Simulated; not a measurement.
# Ag2Te2N2H6, PBE with spin-orbit coupling: a self-consistent calculation at fixed positions

Program: an electronic-structure code (development build), plane waves with its own PAW datasets. The cell is a known structure type with other elements put in, at an estimated volume. It was generated, and needn't be a real material.

## Input

Lengths are in Å, energies in eV and positions fractional. Keys for the starting density, mixing and convergence are left out.

```yaml
crystal:
  lattice:
    - [4.217028, 0.0, 0.0]
    - [0.0, 5.906514, 0.0]
    - [-0.893228, 0.0, 6.736594]
  atoms:
    - { symbol: Ag, position: [0.66743, 0.25, 0.03322] }
    - { symbol: Ag, position: [0.33257, 0.75, 0.96678] }
    - { symbol: Te, position: [0.0431, 0.25, 0.76817] }
    - { symbol: Te, position: [0.9569, 0.75, 0.23183] }
    - { symbol: "N", position: [0.4612, 0.25, 0.315] }
    - { symbol: "N", position: [0.5388, 0.75, 0.685] }
    - { symbol: H, position: [0.633923, 0.25, 0.436314] }
    - { symbol: H, position: [0.366077, 0.75, 0.563686] }
    - { symbol: H, position: [0.335108, 0.398626, 0.313801] }
    - { symbol: H, position: [0.664892, 0.898626, 0.686199] }
    - { symbol: H, position: [0.664892, 0.601374, 0.686199] }
    - { symbol: H, position: [0.335108, 0.101374, 0.313801] }
kpoints:
  mp_grid: { grid: [4, 3, 3], shift: [0.5, 0.5, 0.0] }
magnetization:
  noncollinear: true
  spin_orbit: true
scf:
  occupations: { method: fermi_dirac }
hamiltonian:
  pseudopotentials: { kind: paw_fr }
  xc: pbe
basis:
  ecutwfc: 420
```

## Result

- Free energy: -30015.7084 eV per cell, -2501.3090 eV per atom (its zero depends on the PAW datasets)
- Energy extrapolated to zero smearing: -30015.6314 eV per cell
- Valence electrons: 86
- k-points at the start of the run: 12
- Spin: spinor wavefunctions, with every site's spin moment under 0.01 μB

Electrons near each atom are the smooth valence density's integral over a sphere (radii in Å: Ag 1.40, Te 1.40, N 1.02, H 0.66). The spheres may overlap, only waves up to 11 Å⁻¹ are summed, and the values aren't ionic charges.

| Atom | Electrons |
|---|---|
| Ag 1 | 18.08 |
| Ag 2 | 18.08 |
| Te 3 | 14.10 |
| Te 4 | 14.10 |
| N 5 | 5.46 |
| N 6 | 5.46 |
| H 7 | 0.95 |
| H 8 | 0.95 |
| H 9 | 0.94 |
| H 10 | 0.94 |
| H 11 | 0.94 |
| H 12 | 0.94 |

Long-wave Fourier components of the smooth valence density, as its integral over the cell times exp(-iG·r), in electrons:

| h k l | d, Å | Re | Im |
|---|---|---|---|
| 0 0 1 | 6.737 | 30.6 | 0.00 |
| 0 1 1 | 4.441 | 7.92 | 0.00 |
| 0 1 -1 | 4.441 | -7.92 | 0.00 |
| 1 0 0 | 4.180 | -2.53 | 0.00 |
| 1 0 -1 | 3.782 | -14.9 | 0.00 |
| 1 1 0 | 3.412 | 16.1 | 0.00 |
| 1 -1 0 | 3.412 | -16.1 | 0.00 |
| 0 0 2 | 3.368 | -1.09 | 0.00 |
| 1 0 1 | 3.360 | 0.30 | 0.00 |
| 1 1 -1 | 3.185 | -6.84 | 0.00 |
| 1 -1 -1 | 3.185 | 6.84 | 0.00 |
| 0 2 0 | 2.953 | -50.8 | 0.00 |
| 0 1 2 | 2.926 | 0.89 | 0.00 |
| 0 1 -2 | 2.926 | -0.89 | 0.00 |

This state isn't known to be the ground state.
